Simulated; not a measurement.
# Co2P2, PBE +U: a self-consistent calculation at fixed positions

Program: an electronic-structure code (development build), plane waves with its own PAW datasets. The cell is a known structure type with other elements put in, at an estimated volume. It was generated, and needn't be a real material.

## Input

Lengths are in Å, energies in eV and positions fractional. Keys for the starting density, mixing and convergence are left out.

```yaml
crystal:
  lattice:
    - [2.63049878, 2.63049878, 0.0]
    - [-2.63049878, 2.63049878, 0.0]
    - [0.0, 0.0, 5.26099756]
  atoms:
    - { symbol: Co, position: [0.0, 0.0, 0.0], spin: 4.0 }
    - { symbol: Co, position: [0.5, 0.5, 0.5], spin: 4.0 }
    - { symbol: P, position: [0.5, 0.0, 0.25] }
    - { symbol: P, position: [0.0, 0.5, 0.75] }
kpoints:
  mp_grid: { grid: [5, 5, 4], shift: [0.5, 0.5, 0.0] }
magnetization:
  spin_polarized: true
scf:
  occupations: { method: gaussian, width: 0.0737 }
hamiltonian:
  pseudopotentials: { kind: paw }
  xc: pbe
  hubbard:
    projectors: all-electron-ortho-atomic
    sites: [{ species: Co, l: d, u_eff: 3.66 }]
basis:
  ecutwfc: 420
```

## Result

- Free energy: -11758.8461 eV per cell, -2939.7115 eV per atom (its zero depends on the PAW datasets)
- Energy extrapolated to zero smearing: -11758.8436 eV per cell
- Valence electrons: 44
- k-points at the start of the run: 51 (the crystal's symmetry wasn't imposed)
- Spin: collinear
- Total spin moment of the cell: about 2.4 μB

Electrons near each atom are the smooth valence density's integral over a sphere (radii in Å: Co 1.39, P 1.39). The spheres may overlap, only waves up to 11 Å⁻¹ are summed, and the values aren't ionic charges. The spin moments are the program's own, from other spheres that don't overlap.

| Atom | Electrons | Spin moment, μB |
|---|---|---|
| Co 1 | 16.85 | 1.50 |
| Co 2 | 16.85 | 1.50 |
| P 3 | 4.60 | -0.22 |
| P 4 | 4.60 | -0.22 |

Long-wave Fourier components of the smooth valence density, as its integral over the cell times exp(-iG·r), in electrons:

| h k l | d, Å | Re | Im |
|---|---|---|---|
| 0 1 1 | 3.037 | 25.3 | -3.55 |
| 0 1 -1 | 3.037 | 25.2 | 3.70 |
| 1 0 1 | 3.037 | 25.3 | 3.56 |
| 1 0 -1 | 3.037 | 25.3 | -3.56 |
| 0 0 2 | 2.631 | 20.9 | -0.04 |
| 1 1 0 | 2.631 | 20.9 | 0.05 |
| 1 -1 0 | 2.631 | 20.9 | -0.05 |
| 0 2 0 | 1.860 | 18.2 | -0.02 |
| 1 1 2 | 1.860 | 18.2 | 0.00 |
| 1 1 -2 | 1.860 | 18.2 | -0.02 |
| 1 -1 2 | 1.860 | 18.2 | 0.02 |
| 1 -1 -2 | 1.860 | 18.2 | 0.00 |
| 2 0 0 | 1.860 | 18.2 | 0.00 |
| 0 1 3 | 1.586 | 15.2 | -0.37 |

This state isn't known to be the ground state.
